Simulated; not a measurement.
# AuCl2CO, a composed functional: a self-consistent calculation at fixed positions

Program: an electronic-structure code (development build), plane waves with its own PAW datasets. The system is an isolated atom, molecule or cluster in a periodic box.

## Input

Lengths are in Å, energies in eV and positions fractional. Keys for the starting density, mixing and convergence are left out.

```yaml
crystal:
  lattice:
    - [11.079768, 0.0, 0.0]
    - [0.0, 11.530417, 0.0]
    - [0.0, 0.0, 11.9451]
  atoms:
    - { symbol: Au, position: [0.452436276, 0.541542406, 0.608193069], spin: 0.2 }
    - { symbol: Cl, position: [0.617440957, 0.641689932, 0.633890916], spin: 0.2 }
    - { symbol: Cl, position: [0.490598326, 0.358310068, 0.653500854], spin: 0.2 }
    - { symbol: C, position: [0.406156191, 0.545278495, 0.445918601], spin: 0.2 }
    - { symbol: O, position: [0.382559043, 0.549165704, 0.346499146], spin: 0.2 }
kpoints:
  mp_grid: { grid: [1, 1, 1], shift: [0, 0, 0] }
magnetization:
  spin_polarized: true
scf:
  occupations: { method: fermi_dirac }
hamiltonian:
  pseudopotentials: { kind: paw }
  xc:
    exchange: pbe
    correlation: pbe
    exx: { coeff: 0.323, omega: 0.281 }
basis:
  ecutwfc: 420
```

## Result

- Free energy: -16128.1671 eV per cell, -3225.6334 eV per atom (its zero depends on the PAW datasets)
- Energy extrapolated to zero smearing: -16128.1663 eV per cell
- Valence electrons: 43
- k-points at the start of the run: 1
- Spin: collinear
- Total spin moment of the cell: about 1.0 μB

Electrons near each atom are the smooth valence density's integral over a sphere (radii in Å: Au 1.40, Cl 1.28, C 1.06, O 0.95). The spheres may overlap, only waves up to 11 Å⁻¹ are summed, and the values aren't ionic charges. The spin moments are the program's own, from other spheres that don't overlap.

| Atom | Electrons | Spin moment, μB |
|---|---|---|
| Au 1 | 18.13 | 0.26 |
| Cl 2 | 6.28 | 0.19 |
| Cl 3 | 6.24 | 0.22 |
| C 4 | 4.44 | 0.00 |
| O 5 | 5.84 | 0.01 |

Long-wave Fourier components of the smooth valence density, as its integral over the cell times exp(-iG·r), in electrons:

| h k l | d, Å | Re | Im |
|---|---|---|---|
| 0 0 1 | 11.945 | -29.4 | 16.0 |
| 0 1 0 | 11.530 | -35.2 | 7.46 |
| 1 0 0 | 11.080 | -36.4 | -7.10 |
| 0 1 1 | 8.296 | 23.9 | -17.3 |
| 0 1 -1 | 8.296 | 25.2 | 5.50 |
| 1 0 1 | 8.123 | 21.4 | -9.56 |
| 1 0 -1 | 8.123 | 28.6 | 20.3 |
| 1 1 0 | 7.989 | 29.3 | 2.88 |
| 1 -1 0 | 7.989 | 30.7 | 13.1 |
| 1 1 1 | 6.641 | -18.4 | 6.45 |
| 1 1 -1 | 6.641 | -23.2 | -9.52 |
| 1 -1 1 | 6.641 | -18.9 | 3.77 |
| 1 -1 -1 | 6.641 | -23.5 | -24.1 |
| 0 0 2 | 5.973 | 1.33 | -20.4 |

This state isn't known to be the ground state.
